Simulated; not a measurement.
# O6Sr2CuMo, a composed functional: a self-consistent calculation at fixed positions

Program: an electronic-structure code (development build), plane waves with its own PAW datasets. The cell is a known structure type with other elements put in, at an estimated volume. It was generated, and needn't be a real material.

## Input

Lengths are in Å, energies in eV and positions fractional. Keys for the starting density, mixing and convergence are left out.

```yaml
crystal:
  lattice:
    - [0.0, 5.46553898, 0.0]
    - [5.46553898, 0.0, 0.0]
    - [2.73276949, 2.73276949, -4.23650125]
  atoms:
    - { symbol: O, position: [0.2261, 0.2261, 0.5478] }
    - { symbol: O, position: [0.7739, 0.7739, 0.4522] }
    - { symbol: Sr, position: [0.75, 0.25, 0.5] }
    - { symbol: Sr, position: [0.25, 0.75, 0.5] }
    - { symbol: O, position: [0.2872, 0.207, 0.0] }
    - { symbol: O, position: [0.207, 0.7128, 0.0] }
    - { symbol: O, position: [0.7128, 0.793, 0.0] }
    - { symbol: O, position: [0.793, 0.2872, 0.0] }
    - { symbol: Cu, position: [0.5, 0.5, 0.0] }
    - { symbol: Mo, position: [0.0, 0.0, 0.0] }
kpoints:
  mp_grid: { grid: [4, 4, 4], shift: [0.0, 0.0, 0.5] }
magnetization:
  spin_polarized: false
scf:
  occupations: { method: fermi_dirac, width: 0.0248 }
  lower_state_search: "off"
hamiltonian:
  pseudopotentials: { kind: paw }
  xc: { exchange: { b88: 0.21, slater: 0.79 }, correlation: lyp }
basis:
  ecutwfc: 420
```

## Result

- Free energy: -21567.9112 eV per cell, -2156.7911 eV per atom (its zero depends on the PAW datasets)
- Energy extrapolated to zero smearing: -21567.9087 eV per cell
- Valence electrons: 89
- k-points at the start of the run: 12
- Spin: not polarised

Electrons near each atom are the smooth valence density's integral over a sphere (radii in Å: O 0.95, Sr 1.40, Cu 1.40, Mo 1.40). The spheres may overlap, only waves up to 11 Å⁻¹ are summed, and the values aren't ionic charges.

| Atom | Electrons |
|---|---|
| O 1 | 5.66 |
| O 2 | 5.66 |
| Sr 3 | 8.01 |
| Sr 4 | 8.01 |
| O 5 | 5.66 |
| O 6 | 5.66 |
| O 7 | 5.66 |
| O 8 | 5.66 |
| Cu 9 | 18.95 |
| Mo 10 | 13.71 |

Long-wave Fourier components of the smooth valence density, as its integral over the cell times exp(-iG·r), in electrons:

| h k l | d, Å | Re | Im |
|---|---|---|---|
| 0 1 0 | 4.593 | -4.35 | 0.00 |
| 0 1 1 | 4.593 | -4.35 | 0.00 |
| 1 0 0 | 4.593 | -4.35 | 0.00 |
| 1 0 1 | 4.593 | -4.35 | 0.00 |
| 0 0 1 | 4.237 | 24.2 | 0.00 |
| 1 1 1 | 3.865 | 22.1 | 0.00 |
| 1 -1 0 | 3.865 | 22.1 | 0.00 |
| 1 1 0 | 2.855 | 20.5 | 0.00 |
| 1 1 2 | 2.855 | 20.5 | 0.00 |
| 1 -1 1 | 2.855 | 20.5 | 0.00 |
| 1 -1 -1 | 2.855 | 20.5 | 0.00 |
| 0 2 1 | 2.733 | 22.6 | 0.00 |
| 2 0 1 | 2.733 | 22.6 | 0.00 |
| 0 1 2 | 2.509 | -10.2 | 0.00 |

This state isn't known to be the ground state.
